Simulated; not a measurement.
# Rh3Ti3Al2O2Cl2, LDA +U: a self-consistent calculation at fixed positions

Program: an electronic-structure code (development build), plane waves with its own PAW datasets. The cell is a stack of two films. It was generated, and needn't be a real material.

## Input

Lengths are in Å, energies in eV and positions fractional. Keys for the starting density, mixing and convergence are left out.

```yaml
crystal:
  lattice:
    - [3.294086, -0.06343, 0.018351]
    - [0.063526, -3.277004, 0.016502]
    - [0.099861, -0.08966, 17.929543]
  atoms:
    - { symbol: Rh, position: [0.01298, 0.805531, 0.039067], spin: 1.0 }
    - { symbol: Rh, position: [0.020652, 0.805129, 0.196709], spin: 1.0 }
    - { symbol: Rh, position: [0.037124, 0.8665, 0.341802], spin: 1.0 }
    - { symbol: Ti, position: [0.539018, 0.314372, 0.118508], spin: 1.0 }
    - { symbol: Ti, position: [0.586628, 0.283129, 0.267106], spin: 1.0 }
    - { symbol: Ti, position: [0.510123, 0.358994, 0.418849], spin: 1.0 }
    - { symbol: Al, position: [0.81913, 0.664947, 0.756579], spin: 0.0 }
    - { symbol: Al, position: [0.282804, 0.143654, 0.688213], spin: 0.0 }
    - { symbol: O, position: [0.327003, 0.673007, 0.702855], spin: 0.0 }
    - { symbol: O, position: [0.781063, 0.212139, 0.755652], spin: 0.0 }
    - { symbol: Cl, position: [0.309349, 0.715164, 0.880758], spin: 0.0 }
    - { symbol: Cl, position: [0.825932, 0.19608, 0.569037], spin: 0.0 }
kpoints:
  mp_grid: { grid: [6, 6, 1], shift: [0.5, 0.0, 0.0] }
magnetization:
  spin_polarized: true
scf:
  occupations: { method: fermi_dirac }
hamiltonian:
  pseudopotentials: { kind: paw }
  xc: lda
  hubbard:
    projectors: all-electron-ortho-atomic
    sites: [{ species: Ti, l: d, u_eff: 3.22 }]
basis:
  ecutwfc: 420
```

## Result

- Free energy: -30407.0612 eV per cell, -2533.9218 eV per atom (its zero depends on the PAW datasets)
- Energy extrapolated to zero smearing: -30406.9759 eV per cell
- Valence electrons: 119
- k-points at the start of the run: 18
- Spin: collinear
- Total spin moment of the cell: about 2.6 μB

Electrons near each atom are the smooth valence density's integral over a sphere (radii in Å: Rh 1.40, Ti 1.40, Al 1.40, O 0.95, Cl 1.28). The spheres may overlap, only waves up to 11 Å⁻¹ are summed, and the values aren't ionic charges. The spin moments are the program's own, from other spheres that don't overlap.

| Atom | Electrons | Spin moment, μB |
|---|---|---|
| Rh 1 | 16.05 | -0.11 |
| Rh 2 | 16.58 | -0.05 |
| Rh 3 | 16.54 | -0.05 |
| Ti 4 | 10.93 | 0.33 |
| Ti 5 | 11.29 | 0.51 |
| Ti 6 | 10.77 | 1.28 |
| Al 7 | 5.00 | 0.00 |
| Al 8 | 4.34 | 0.00 |
| O 9 | 6.05 | 0.00 |
| O 10 | 6.02 | 0.00 |
| Cl 11 | 6.12 | 0.00 |
| Cl 12 | 6.15 | 0.00 |

Long-wave Fourier components of the smooth valence density, as its integral over the cell times exp(-iG·r), in electrons:

| h k l | d, Å | Re | Im |
|---|---|---|---|
| 0 0 1 | 17.928 | 6.10 | -34.8 |
| 0 0 2 | 8.964 | -19.1 | -4.77 |
| 0 0 3 | 5.976 | 9.68 | -14.3 |
| 0 0 4 | 4.482 | -1.18 | -4.59 |
| 0 0 5 | 3.586 | 3.21 | 1.20 |
| 1 0 0 | 3.292 | 11.5 | 1.64 |
| 0 1 0 | 3.275 | 5.45 | 9.16 |
| 1 0 1 | 3.244 | 10.6 | -12.2 |
| 1 0 -1 | 3.232 | 6.51 | 5.13 |
| 0 1 1 | 3.227 | 5.93 | 8.80 |
| 0 1 -1 | 3.216 | -2.38 | 20.7 |
| 1 0 2 | 3.101 | 4.79 | -5.42 |
| 0 1 2 | 3.086 | -2.56 | 0.77 |
| 1 0 -2 | 3.079 | -4.27 | 2.57 |

This state isn't known to be the ground state.
